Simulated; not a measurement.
# Ti2Sm2Ge2, a composed functional: a self-consistent calculation at fixed positions

Program: an electronic-structure code (development build), plane waves with its own PAW datasets. The cell matches entry 1521591 of the Crystallography Open Database, at 1.028 times its volume per atom.

## Input

Lengths are in Å, energies in eV and positions fractional. Keys for the starting density, mixing and convergence are left out.

```yaml
crystal:
  lattice:
    - [4.111972, 0.0, 0.0]
    - [0.0, 4.111972, 0.0]
    - [0.0, 0.0, 7.819305]
  atoms:
    - { symbol: Ti, position: [0.75, 0.25, 0.0] }
    - { symbol: Ti, position: [0.25, 0.75, 0.0] }
    - { symbol: Sm, position: [0.25, 0.25, 0.657] }
    - { symbol: Sm, position: [0.75, 0.75, 0.343] }
    - { symbol: Ge, position: [0.25, 0.25, 0.299] }
    - { symbol: Ge, position: [0.75, 0.75, 0.701] }
kpoints:
  mp_grid: { grid: [3, 3, 1], shift: [0, 0, 0] }
magnetization:
  spin_polarized: false
scf:
  occupations: { method: cold, width: 0.1836 }
hamiltonian:
  pseudopotentials: { kind: paw }
  xc:
    exchange: pbe
    correlation: pbe
    exx: { coeff: 0.246, omega: 0.152 }
basis:
  ecutwfc: 420
```

## Result

The hybrid ran on the mesh above. Its free energy and density were then corrected to a 5×5×3 mesh, by adding the change that a PBE run showed between the two meshes.

- Free energy: -30071.9351 eV per cell, -5011.9892 eV per atom (its zero depends on the PAW datasets)
- Valence electrons: 84
- k-points at the start of the run: 3
- Spin: not polarised

Electrons near each atom are the smooth valence density's integral over a sphere (radii in Å: Ti 1.40, Sm 1.40, Ge 1.40). The spheres may overlap, only waves up to 11 Å⁻¹ are summed, and the values aren't ionic charges.

| Atom | Electrons |
|---|---|
| Ti 1 | 10.64 |
| Ti 2 | 10.64 |
| Sm 3 | 13.79 |
| Sm 4 | 13.79 |
| Ge 5 | 13.11 |
| Ge 6 | 13.11 |

Long-wave Fourier components of the smooth valence density, as its integral over the cell times exp(-iG·r), in electrons:

| h k l | d, Å | Re | Im |
|---|---|---|---|
| 0 0 1 | 7.819 | -1.83 | 0.00 |
| 0 0 2 | 3.910 | -9.37 | 0.00 |
| 0 1 1 | 3.639 | -3.39 | 0.00 |
| 0 1 -1 | 3.639 | 3.39 | 0.00 |
| 1 0 1 | 3.639 | -3.39 | 0.00 |
| 1 0 -1 | 3.639 | 3.39 | 0.00 |
| 1 1 0 | 2.908 | -22.0 | 0.00 |
| 1 -1 0 | 2.908 | 22.0 | 0.00 |
| 0 1 2 | 2.833 | -4.12 | 0.00 |
| 0 1 -2 | 2.833 | 4.12 | 0.00 |
| 1 0 2 | 2.833 | -4.12 | 0.00 |
| 1 0 -2 | 2.833 | 4.12 | 0.00 |
| 1 1 1 | 2.725 | 27.4 | 0.00 |
| 1 1 -1 | 2.725 | 27.4 | 0.00 |

A later search on this cell and these settings reached a lower state, so the state above isn't the ground state.
